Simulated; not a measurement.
# Pb2Bi2Cl2O4Ge, a composed functional: a self-consistent calculation at fixed positions

Program: an electronic-structure code (development build), plane waves with its own PAW datasets. The cell is a crystal's, with a point defect. It was generated, and needn't be a real material.

## Input

Lengths are in Å, energies in eV and positions fractional. Keys for the starting density, mixing and convergence are left out.

```yaml
crystal:
  lattice:
    - [-5.621347, 0.086229, 0.040738]
    - [0.085432, -5.640391, -0.072683]
    - [2.765696, 0.03788, 6.274542]
  atoms:
    - { symbol: Pb, position: [0.385764, 0.727053, 0.773953] }
    - { symbol: Pb, position: [0.614105, 0.256518, 0.231166] }
    - { symbol: Bi, position: [0.084333, 0.719306, 0.184444] }
    - { symbol: Bi, position: [0.931491, 0.238742, 0.823743] }
    - { symbol: Cl, position: [0.760263, 0.746813, 0.510359] }
    - { symbol: Cl, position: [0.270739, 0.270403, 0.517337] }
    - { symbol: O, position: [0.76537, 0.018692, 0.003451] }
    - { symbol: O, position: [0.234153, 0.501291, 0.987147] }
    - { symbol: O, position: [0.238376, 9.4e-05, 0.010955] }
    - { symbol: O, position: [0.744204, 0.501523, 0.00547] }
    - { symbol: Ge, position: [0.074726, 0.245627, 0.175171] }
kpoints:
  mp_grid: { grid: [4, 3, 3], shift: [0.5, 0.0, 0.5] }
magnetization:
  spin_polarized: false
scf:
  occupations: { method: cold, width: 0.0607 }
  lower_state_search: "off"
hamiltonian:
  pseudopotentials: { kind: paw }
  xc: { exchange: slater, correlation: pbe }
basis:
  ecutwfc: 420
```

## Result

- Free energy: -55403.6392 eV per cell, -5036.6945 eV per atom (its zero depends on the PAW datasets)
- Energy extrapolated to zero smearing: -55403.6379 eV per cell
- Valence electrons: 110
- k-points at the start of the run: 18
- Spin: not polarised

Electrons near each atom are the smooth valence density's integral over a sphere (radii in Å: Pb 1.40, Bi 1.40, Cl 1.28, O 0.95, Ge 1.40). The spheres may overlap, only waves up to 11 Å⁻¹ are summed, and the values aren't ionic charges.

| Atom | Electrons |
|---|---|
| Pb 1 | 11.88 |
| Pb 2 | 11.94 |
| Bi 3 | 12.85 |
| Bi 4 | 13.11 |
| Cl 5 | 6.06 |
| Cl 6 | 6.23 |
| O 7 | 5.58 |
| O 8 | 5.62 |
| O 9 | 5.57 |
| O 10 | 5.58 |
| Ge 11 | 13.86 |

Long-wave Fourier components of the smooth valence density, as its integral over the cell times exp(-iG·r), in electrons:

| h k l | d, Å | Re | Im |
|---|---|---|---|
| 0 0 1 | 6.293 | 30.0 | -10.7 |
| 0 1 0 | 5.637 | -4.10 | -13.0 |
| 1 0 0 | 5.157 | 15.7 | -6.33 |
| 1 0 -1 | 5.105 | 12.7 | 6.33 |
| 0 1 -1 | 4.253 | 10.7 | -6.53 |
| 0 1 1 | 4.147 | -10.4 | -5.52 |
| 1 -1 0 | 3.880 | -6.50 | 11.6 |
| 1 -1 -1 | 3.817 | 9.52 | 6.51 |
| 1 1 -1 | 3.752 | -5.77 | -11.2 |
| 1 1 0 | 3.735 | 8.53 | -7.23 |
| 1 0 1 | 3.384 | 10.2 | -10.5 |
| 1 0 -2 | 3.340 | 4.28 | 10.5 |
| 0 0 2 | 3.146 | -5.97 | -8.68 |
| 1 -1 1 | 2.952 | -25.7 | 4.59 |

This state isn't known to be the ground state.
